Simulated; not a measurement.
# GaKRb2F6, PBE: a self-consistent calculation at fixed positions

Program: an electronic-structure code (development build), plane waves with its own PAW datasets. The cell is a slab in vacuum. It was generated, and needn't be a real material.

## Input

Lengths are in Å, energies in eV and positions fractional. Keys for the starting density, mixing and convergence are left out.

```yaml
crystal:
  lattice:
    - [6.656311, 0.0, 0.0]
    - [3.295001, 5.720452, 0.0]
    - [0.0, 0.0, 15.647029]
  atoms:
    - { symbol: Ga, position: [0.307313, 0.289092, 0.300156] }
    - { symbol: K, position: [0.625108, 0.634605, 0.133141] }
    - { symbol: Rb, position: [0.322195, 0.271257, 0.042796] }
    - { symbol: Rb, position: [0.956721, 0.979728, 0.20875] }
    - { symbol: F, position: [0.989314, 0.439871, 0.213512] }
    - { symbol: F, position: [0.274064, 0.820094, 0.03913] }
    - { symbol: F, position: [0.814258, 0.795529, 0.042725] }
    - { symbol: F, position: [0.481183, 0.416919, 0.21969] }
    - { symbol: F, position: [0.807123, 0.285318, 0.034273] }
    - { symbol: F, position: [0.46958, 0.986675, 0.220318] }
kpoints:
  mp_grid: { grid: [3, 3, 1], shift: [0.5, 0.0, 0.0] }
magnetization:
  spin_polarized: false
scf:
  occupations: { method: fermi_dirac }
  lower_state_search: "off"
hamiltonian:
  pseudopotentials: { kind: paw }
  xc: pbe
basis:
  ecutwfc: 420
```

## Result

- Free energy: -16707.9436 eV per cell, -1670.7944 eV per atom (its zero depends on the PAW datasets)
- Energy extrapolated to zero smearing: -16707.7066 eV per cell
- Valence electrons: 82
- k-points at the start of the run: 5
- Spin: not polarised

Electrons near each atom are the smooth valence density's integral over a sphere (radii in Å: Ga 1.40, K 1.40, Rb 1.40, F 0.96). The spheres may overlap, only waves up to 11 Å⁻¹ are summed, and the values aren't ionic charges.

| Atom | Electrons |
|---|---|
| Ga 1 | 11.56 |
| K 2 | 7.94 |
| Rb 3 | 7.42 |
| Rb 4 | 7.42 |
| F 5 | 6.60 |
| F 6 | 6.50 |
| F 7 | 6.50 |
| F 8 | 6.63 |
| F 9 | 6.49 |
| F 10 | 6.63 |

Long-wave Fourier components of the smooth valence density, as its integral over the cell times exp(-iG·r), in electrons:

| h k l | d, Å | Re | Im |
|---|---|---|---|
| 0 0 1 | 15.647 | 37.2 | -54.6 |
| 0 0 2 | 7.824 | -11.2 | -26.5 |
| 1 0 0 | 5.768 | -8.12 | -5.41 |
| 1 1 0 | 5.739 | -10.2 | 1.63 |
| 0 1 0 | 5.721 | -3.85 | -10.6 |
| 1 0 1 | 5.412 | -6.62 | 14.3 |
| 1 0 -1 | 5.412 | 5.78 | -0.92 |
| 1 1 1 | 5.388 | 6.06 | 4.49 |
| 1 1 -1 | 5.388 | 0.21 | -16.2 |
| 0 1 1 | 5.373 | -10.1 | 9.72 |
| 0 1 -1 | 5.373 | 11.0 | 1.10 |
| 0 0 3 | 5.216 | 6.62 | 5.39 |
| 1 0 2 | 4.643 | 16.1 | 8.79 |
| 1 0 -2 | 4.643 | -5.04 | 6.74 |

This state isn't known to be the ground state.
